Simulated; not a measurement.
# Rb3O3Sb2, r2SCAN: a self-consistent calculation at fixed positions

Program: an electronic-structure code (development build), plane waves with its own PAW datasets. The cell is a known structure type with other elements put in, at an estimated volume. It was generated, and needn't be a real material.

## Input

Lengths are in Å, energies in eV and positions fractional. Keys for the starting density, mixing and convergence are left out.

```yaml
crystal:
  lattice:
    - [3.042071, 5.269019, 0.0]
    - [-3.042071, 5.269019, 0.0]
    - [-3.042071, 1.756337, 6.827308]
  atoms:
    - { symbol: Rb, position: [0.5, 0.0, 0.5] }
    - { symbol: Rb, position: [0.0813, 0.8374, 0.2439] }
    - { symbol: Rb, position: [0.9187, 0.1626, 0.7561] }
    - { symbol: O, position: [0.5, 0.5, 0.0] }
    - { symbol: O, position: [0.0, 0.5, 0.0] }
    - { symbol: O, position: [0.5, 0.0, 0.0] }
    - { symbol: Sb, position: [0.2471, 0.5058, 0.7413] }
    - { symbol: Sb, position: [0.7529, 0.4942, 0.2587] }
kpoints:
  mp_grid: { grid: [4, 4, 3], shift: [0.0, 0.0, 0.0] }
magnetization:
  spin_polarized: false
scf:
  occupations: { method: fermi_dirac, width: 0.0164 }
  lower_state_search: "off"
hamiltonian:
  pseudopotentials: { kind: paw }
  xc: r2scan
basis:
  ecutwfc: 500
```

## Result

- Free energy: -24532.0145 eV per cell, -3066.5018 eV per atom (its zero depends on the PAW datasets)
- Energy extrapolated to zero smearing: -24532.0123 eV per cell
- Valence electrons: 75
- k-points at the start of the run: 17
- Spin: not polarised

Electrons near each atom are the smooth valence density's integral over a sphere (radii in Å: Rb 1.40, O 0.95, Sb 1.40). The spheres may overlap, only waves up to 11 Å⁻¹ are summed, and the values aren't ionic charges.

| Atom | Electrons |
|---|---|
| Rb 1 | 7.46 |
| Rb 2 | 7.48 |
| Rb 3 | 7.48 |
| O 4 | 5.37 |
| O 5 | 5.37 |
| O 6 | 5.37 |
| Sb 7 | 12.82 |
| Sb 8 | 12.82 |

Long-wave Fourier components of the smooth valence density, as its integral over the cell times exp(-iG·r), in electrons:

| h k l | d, Å | Re | Im |
|---|---|---|---|
| 0 0 1 | 6.827 | 9.33 | 0.00 |
| 1 0 0 | 5.103 | -0.28 | 0.00 |
| 0 1 1 | 5.103 | -0.28 | 0.00 |
| 1 1 0 | 5.103 | -0.28 | 0.00 |
| 0 1 0 | 4.685 | -16.0 | 0.00 |
| 1 0 -1 | 4.685 | -16.0 | 0.00 |
| 1 1 1 | 4.685 | -16.0 | 0.00 |
| 0 1 2 | 3.672 | 15.6 | 0.00 |
| 1 0 1 | 3.672 | 15.6 | 0.00 |
| 1 1 -1 | 3.672 | 15.6 | 0.00 |
| 0 0 2 | 3.414 | -9.51 | 0.00 |
| 1 1 2 | 3.234 | -14.6 | 0.00 |
| 0 1 -1 | 3.234 | -14.6 | 0.00 |
| 1 0 -2 | 3.234 | -14.6 | 0.00 |

This state isn't known to be the ground state.
